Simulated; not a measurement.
# Rb2Nb2O6, a composed functional: a self-consistent calculation at fixed positions

Program: an electronic-structure code (development build), plane waves with its own PAW datasets. The cell is a slab in vacuum. It was generated, and needn't be a real material.

## Input

Lengths are in Å, energies in eV and positions fractional. Keys for the starting density, mixing and convergence are left out.

```yaml
crystal:
  lattice:
    - [4.215813, 0.0, 0.0]
    - [0.01772, -4.282668, 0.0]
    - [0.0, 0.0, 23.56592759]
  atoms:
    - { symbol: Rb, position: [0.034648, 0.999059, 0.45530489] }
    - { symbol: Rb, position: [0.015171, 0.01547, 0.63930976] }
    - { symbol: Nb, position: [0.479392, 0.478713, 0.37712001] }
    - { symbol: Nb, position: [0.539599, 0.519192, 0.5410088] }
    - { symbol: O, position: [0.58163, 0.586546, 0.45850738] }
    - { symbol: O, position: [0.552011, 0.523549, 0.63220136] }
    - { symbol: O, position: [0.568545, 0.077802, 0.36740149] }
    - { symbol: O, position: [0.579558, 0.070198, 0.53807557] }
    - { symbol: O, position: [0.059653, 0.57477, 0.36069024] }
    - { symbol: O, position: [0.103004, 0.56848, 0.53826826] }
kpoints:
  mp_grid: { grid: [4, 4, 1], shift: [0.0, 0.0, 0.0] }
magnetization:
  spin_polarized: false
scf:
  occupations: { method: gaussian, width: 0.1322 }
  lower_state_search: "off"
hamiltonian:
  pseudopotentials: { kind: paw }
  xc: { exchange: { rpbe: 0.59, slater: 0.41 }, correlation: pbesol }
efield:
  axis: 3
  dipole_correction: true
basis:
  ecutwfc: 420
```

## Result

- Free energy: -18818.5603 eV per cell, -1881.8560 eV per atom (its zero depends on the PAW datasets)
- Energy extrapolated to zero smearing: -18818.5472 eV per cell
- Valence electrons: 80
- k-points at the start of the run: 10
- Spin: not polarised

Electrons near each atom are the smooth valence density's integral over a sphere (radii in Å: Rb 1.40, Nb 1.40, O 0.95). The spheres may overlap, only waves up to 11 Å⁻¹ are summed, and the values aren't ionic charges.

| Atom | Electrons |
|---|---|
| Rb 1 | 7.55 |
| Rb 2 | 7.46 |
| Nb 3 | 11.98 |
| Nb 4 | 11.80 |
| O 5 | 5.70 |
| O 6 | 5.47 |
| O 7 | 5.70 |
| O 8 | 5.64 |
| O 9 | 5.63 |
| O 10 | 5.69 |

Long-wave Fourier components of the smooth valence density, as its integral over the cell times exp(-iG·r), in electrons:

| h k l | d, Å | Re | Im |
|---|---|---|---|
| 0 0 1 | 23.566 | -65.1 | -4.58 |
| 0 0 2 | 11.783 | 30.2 | 5.56 |
| 0 0 3 | 7.855 | 2.68 | -1.51 |
| 0 0 4 | 5.891 | -15.8 | -5.93 |
| 0 0 5 | 4.713 | 7.70 | 12.9 |
| 0 1 0 | 4.283 | -15.6 | 2.63 |
| 1 0 0 | 4.216 | -15.6 | 3.02 |
| 0 1 1 | 4.214 | 12.5 | 1.20 |
| 0 1 -1 | 4.214 | 13.6 | -6.69 |
| 1 0 1 | 4.150 | 11.9 | 0.79 |
| 1 0 -1 | 4.150 | 15.1 | -6.53 |
| 0 1 2 | 4.025 | -6.15 | -0.73 |
| 0 1 -2 | 4.025 | -7.45 | 6.64 |
| 1 0 2 | 3.969 | -5.90 | -1.39 |

This state isn't known to be the ground state.
